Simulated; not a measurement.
# C2SiH6, PBE: a self-consistent calculation at fixed positions

Program: an electronic-structure code (development build), plane waves with its own PAW datasets. The system is an isolated atom, molecule or cluster in a periodic box.

## Input

Lengths are in Å, energies in eV and positions fractional. Keys for the starting density, mixing and convergence are left out.

```yaml
crystal:
  lattice:
    - [13.513388, 0.0, 0.0]
    - [0.0, 12.948111, 0.0]
    - [0.0, 0.0, 11.500681]
  atoms:
    - { symbol: C, position: [0.426114716, 0.433749389, 0.438381044] }
    - { symbol: Si, position: [0.470793348, 0.541471122, 0.47447449] }
    - { symbol: C, position: [0.604686365, 0.558703697, 0.518461789] }
    - { symbol: H, position: [0.352211025, 0.421821295, 0.413850638] }
    - { symbol: H, position: [0.475044818, 0.367587511, 0.43712112] }
    - { symbol: H, position: [0.409107967, 0.632412489, 0.482743251] }
    - { symbol: H, position: [0.647788975, 0.576583189, 0.446728322] }
    - { symbol: H, position: [0.628607028, 0.484897522, 0.547903151] }
    - { symbol: H, position: [0.612297308, 0.613281025, 0.586149362] }
kpoints:
  mp_grid: { grid: [1, 1, 1], shift: [0.0, 0.0, 0.0] }
magnetization:
  spin_polarized: false
scf:
  occupations: { method: fermi_dirac }
  lower_state_search: "off"
hamiltonian:
  pseudopotentials: { kind: paw }
  xc: pbe
basis:
  ecutwfc: 420
```

## Result

- Free energy: -1231.8552 eV per cell, -136.8728 eV per atom (its zero depends on the PAW datasets)
- Energy extrapolated to zero smearing: -1231.8552 eV per cell
- Valence electrons: 18
- k-points at the start of the run: 1
- Spin: not polarised

Electrons near each atom are the smooth valence density's integral over a sphere (radii in Å: C 1.06, Si 1.40, H 0.66). The spheres may overlap, only waves up to 11 Å⁻¹ are summed, and the values aren't ionic charges.

| Atom | Electrons |
|---|---|
| C 1 | 4.48 |
| Si 2 | 4.54 |
| C 3 | 4.63 |
| H 4 | 0.91 |
| H 5 | 0.87 |
| H 6 | 0.74 |
| H 7 | 0.93 |
| H 8 | 0.90 |
| H 9 | 0.91 |

Long-wave Fourier components of the smooth valence density, as its integral over the cell times exp(-iG·r), in electrons:

| h k l | d, Å | Re | Im |
|---|---|---|---|
| 1 0 0 | 13.513 | -14.7 | 0.50 |
| 0 1 0 | 12.948 | -15.6 | 1.26 |
| 0 0 1 | 11.501 | -16.4 | -2.13 |
| 1 1 0 | 9.349 | 10.5 | -1.46 |
| 1 -1 0 | 9.349 | 14.8 | 0.21 |
| 1 0 1 | 8.758 | 11.6 | 1.24 |
| 1 0 -1 | 8.758 | 15.1 | -2.50 |
| 0 1 1 | 8.599 | 13.0 | 0.51 |
| 0 1 -1 | 8.599 | 15.3 | -3.12 |
| 1 1 1 | 7.255 | -7.13 | 0.25 |
| 1 1 -1 | 7.255 | -12.1 | 2.98 |
| 1 -1 1 | 7.255 | -12.9 | -1.97 |
| 1 -1 -1 | 7.255 | -14.0 | 1.67 |
| 2 0 0 | 6.757 | 6.84 | 0.01 |

This state isn't known to be the ground state.
